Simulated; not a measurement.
# Te2Rb4O6, PBE: a self-consistent calculation at fixed positions

Program: an electronic-structure code (development build), plane waves with its own PAW datasets. The cell is disordered. It was generated, and needn't be a real material.

## Input

Lengths are in Å, energies in eV and positions fractional. Keys for the starting density, mixing and convergence are left out.

```yaml
crystal:
  lattice:
    - [7.978063, 0.046998, 0.684164]
    - [-0.136583, 5.972863, 0.945104]
    - [1.450602, -0.098813, 6.437817]
  atoms:
    - { symbol: Te, position: [0.678546, 0.559518, 0.901758] }
    - { symbol: Te, position: [0.983646, 0.721054, 0.965403] }
    - { symbol: Rb, position: [0.772466, 0.027728, 0.556729] }
    - { symbol: Rb, position: [0.161489, 0.227577, 0.916344] }
    - { symbol: O, position: [0.655003, 0.68123, 0.331915] }
    - { symbol: O, position: [0.336932, 0.643991, 0.685067] }
    - { symbol: Rb, position: [0.073334, 0.547372, 0.419206] }
    - { symbol: Rb, position: [0.37577, 0.054877, 0.356717] }
    - { symbol: O, position: [0.300769, 0.799007, 0.013325] }
    - { symbol: O, position: [0.734378, 0.039576, 0.00126] }
    - { symbol: O, position: [0.383536, 0.471001, 0.0875] }
    - { symbol: O, position: [0.766854, 0.426657, 0.217561] }
kpoints:
  mp_grid: { grid: [3, 3, 3], shift: [0.0, 0.5, 0.5] }
magnetization:
  spin_polarized: false
scf:
  occupations: { method: fermi_dirac }
  lower_state_search: "off"
hamiltonian:
  pseudopotentials: { kind: paw }
  xc: pbe
basis:
  ecutwfc: 420
```

## Result

- Free energy: -30418.2665 eV per cell, -2534.8555 eV per atom (its zero depends on the PAW datasets)
- Energy extrapolated to zero smearing: -30418.0527 eV per cell
- Valence electrons: 104
- k-points at the start of the run: 14
- Spin: not polarised

Electrons near each atom are the smooth valence density's integral over a sphere (radii in Å: Te 1.40, Rb 1.40, O 0.95). The spheres may overlap, only waves up to 11 Å⁻¹ are summed, and the values aren't ionic charges.

| Atom | Electrons |
|---|---|
| Te 1 | 13.79 |
| Te 2 | 13.91 |
| Rb 3 | 7.46 |
| Rb 4 | 7.49 |
| O 5 | 5.25 |
| O 6 | 5.27 |
| Rb 7 | 7.47 |
| Rb 8 | 7.45 |
| O 9 | 5.28 |
| O 10 | 5.29 |
| O 11 | 5.36 |
| O 12 | 5.33 |

Long-wave Fourier components of the smooth valence density, as its integral over the cell times exp(-iG·r), in electrons:

| h k l | d, Å | Re | Im |
|---|---|---|---|
| 1 0 0 | 7.625 | 2.07 | 8.70 |
| 0 0 1 | 6.229 | 26.0 | -0.73 |
| 0 1 0 | 5.989 | -16.6 | 20.1 |
| 1 0 1 | 5.763 | 4.85 | 7.67 |
| 1 -1 0 | 4.819 | 2.48 | -7.22 |
| 0 1 1 | 4.656 | -15.5 | 9.04 |
| 1 1 0 | 4.608 | -2.39 | 0.90 |
| 1 1 1 | 4.365 | 3.31 | 5.62 |
| 1 0 -1 | 4.232 | 4.28 | -1.03 |
| 0 1 -1 | 4.043 | -5.36 | 8.53 |
| 1 -1 1 | 3.969 | 5.22 | -7.81 |
| 2 0 0 | 3.812 | -17.9 | -0.40 |
| 2 0 1 | 3.811 | 1.66 | -5.00 |
| 1 -1 -1 | 3.672 | 16.1 | -19.5 |

This state isn't known to be the ground state.
